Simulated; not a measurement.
# GeS7SrLi2Cd3As, r2SCAN: a self-consistent calculation at fixed positions

Program: an electronic-structure code (development build), plane waves with its own PAW datasets. The cell is a stack of two films. It was generated, and needn't be a real material.

## Input

Lengths are in Å, energies in eV and positions fractional. Keys for the starting density, mixing and convergence are left out.

```yaml
crystal:
  lattice:
    - [5.983078, -0.040517, -0.056423]
    - [-2.021832, -5.569548, -0.021089]
    - [-0.103575, 0.079458, 10.899619]
  atoms:
    - { symbol: Ge, position: [0.16144, 0.234553, 0.403309] }
    - { symbol: S, position: [0.794104, 0.190816, 0.415236] }
    - { symbol: S, position: [0.127653, 0.827052, 0.379164] }
    - { symbol: S, position: [0.330276, 0.426329, 0.240179] }
    - { symbol: S, position: [0.784138, 0.963288, 0.107927] }
    - { symbol: Sr, position: [0.87046, 0.490632, 0.175266] }
    - { symbol: Li, position: [0.518748, 0.850012, 0.282549] }
    - { symbol: Li, position: [0.226454, 0.163406, 0.05648] }
    - { symbol: Cd, position: [0.082837, 0.697506, 0.664443] }
    - { symbol: Cd, position: [0.945468, 0.158543, 0.842045] }
    - { symbol: Cd, position: [0.589428, 0.55773, 0.837076] }
    - { symbol: As, position: [0.607026, 0.204787, 0.591532] }
    - { symbol: S, position: [0.36848, 0.952918, 0.875704] }
    - { symbol: S, position: [0.602947, 0.84503, 0.582484] }
    - { symbol: S, position: [0.232716, 0.206143, 0.575288] }
kpoints:
  mp_grid: { grid: [3, 3, 2], shift: [0.5, 0.0, 0.0] }
magnetization:
  spin_polarized: false
scf:
  occupations: { method: fermi_dirac }
  lower_state_search: "off"
hamiltonian:
  pseudopotentials: { kind: paw }
  xc: r2scan
basis:
  ecutwfc: 500
```

## Result

- Free energy: -44283.1493 eV per cell, -2952.2100 eV per atom (its zero depends on the PAW datasets)
- Energy extrapolated to zero smearing: -44283.0880 eV per cell
- Valence electrons: 147
- k-points at the start of the run: 10
- Spin: not polarised

Electrons near each atom are the smooth valence density's integral over a sphere (radii in Å: Ge 1.40, S 1.32, Sr 1.40, Li 1.40, Cd 1.40, As 1.40). The spheres may overlap, only waves up to 11 Å⁻¹ are summed, and the values aren't ionic charges.

| Atom | Electrons |
|---|---|
| Ge 1 | 13.79 |
| S 2 | 5.58 |
| S 3 | 5.30 |
| S 4 | 5.43 |
| S 5 | 5.23 |
| Sr 6 | 7.98 |
| Li 7 | 2.74 |
| Li 8 | 2.60 |
| Cd 9 | 18.43 |
| Cd 10 | 18.51 |
| Cd 11 | 18.50 |
| As 12 | 14.33 |
| S 13 | 5.06 |
| S 14 | 5.37 |
| S 15 | 5.75 |

Long-wave Fourier components of the smooth valence density, as its integral over the cell times exp(-iG·r), in electrons:

| h k l | d, Å | Re | Im |
|---|---|---|---|
| 0 0 1 | 10.897 | -16.3 | 30.7 |
| 1 0 0 | 5.637 | 13.1 | 4.02 |
| 0 1 0 | 5.583 | 0.72 | -17.2 |
| 0 0 2 | 5.449 | -14.7 | 9.71 |
| 1 0 -1 | 5.054 | 6.96 | 17.5 |
| 0 1 -1 | 4.998 | 1.40 | 8.38 |
| 1 0 1 | 4.961 | -11.7 | 12.6 |
| 0 1 1 | 4.940 | -14.1 | 6.17 |
| 1 -1 0 | 4.864 | 5.31 | 2.83 |
| 1 -1 -1 | 4.453 | 9.60 | 13.4 |
| 1 -1 1 | 4.430 | 21.6 | 7.44 |
| 1 0 -2 | 3.963 | -9.98 | -4.08 |
| 0 1 -2 | 3.928 | 0.54 | -17.8 |
| 1 0 2 | 3.874 | -3.99 | -0.49 |

This state isn't known to be the ground state.
